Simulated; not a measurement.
# Pb2Te3, PBE: a self-consistent calculation at fixed positions

Program: an electronic-structure code (development build), plane waves with its own PAW datasets. The cell is a known structure type with other elements put in, then strained and with its atoms displaced. It was generated, and needn't be a real material.

## Input

Lengths are in Å, energies in eV and positions fractional. Keys for the starting density, mixing and convergence are left out.

```yaml
crystal:
  lattice:
    - [2.164353, 3.747823, 0.006268]
    - [-2.176301, 3.754721, -0.004242]
    - [0.029006, -2.498064, 10.319741]
  atoms:
    - { symbol: Pb, position: [0.379269, 0.409243, 0.200268] }
    - { symbol: Pb, position: [0.621988, 0.612358, 0.807374] }
    - { symbol: Te, position: [0.758907, 0.779807, 0.36634] }
    - { symbol: Te, position: [0.192734, 0.203795, 0.642227] }
    - { symbol: Te, position: [0.001564, 0.990875, 0.998402] }
kpoints:
  mp_grid: { grid: [5, 5, 2], shift: [0.0, 0.0, 0.0] }
magnetization:
  spin_polarized: false
scf:
  occupations: { method: fermi_dirac }
  lower_state_search: "off"
hamiltonian:
  pseudopotentials: { kind: paw }
  xc: pbe
basis:
  ecutwfc: 420
```

## Result

- Free energy: -44753.2566 eV per cell, -8950.6513 eV per atom (its zero depends on the PAW datasets)
- Energy extrapolated to zero smearing: -44753.1931 eV per cell
- Valence electrons: 76
- k-points at the start of the run: 26
- Spin: not polarised

Electrons near each atom are the smooth valence density's integral over a sphere (radii in Å: Pb 1.40, Te 1.40). The spheres may overlap, only waves up to 11 Å⁻¹ are summed, and the values aren't ionic charges.

| Atom | Electrons |
|---|---|
| Pb 1 | 11.95 |
| Pb 2 | 11.97 |
| Te 3 | 14.03 |
| Te 4 | 14.03 |
| Te 5 | 14.08 |

Long-wave Fourier components of the smooth valence density, as its integral over the cell times exp(-iG·r), in electrons:

| h k l | d, Å | Re | Im |
|---|---|---|---|
| 0 0 1 | 10.320 | 4.17 | 0.47 |
| 0 0 2 | 5.160 | -8.21 | 1.31 |
| 0 1 0 | 3.733 | 1.80 | 1.88 |
| 1 0 0 | 3.727 | 2.52 | 0.62 |
| 1 1 -1 | 3.724 | 0.78 | 2.42 |
| 0 1 -1 | 3.659 | -3.25 | -1.23 |
| 1 1 0 | 3.646 | -5.33 | -3.65 |
| 1 0 -1 | 3.643 | -0.64 | -3.47 |
| 0 0 3 | 3.440 | 14.1 | -0.10 |
| 1 0 1 | 3.382 | 8.05 | 2.00 |
| 0 1 1 | 3.378 | 8.71 | 2.26 |
| 1 1 -2 | 3.375 | 9.31 | 3.59 |
| 0 1 -2 | 3.221 | 44.1 | 1.99 |
| 1 1 1 | 3.209 | 43.3 | 2.27 |

This state isn't known to be the ground state.
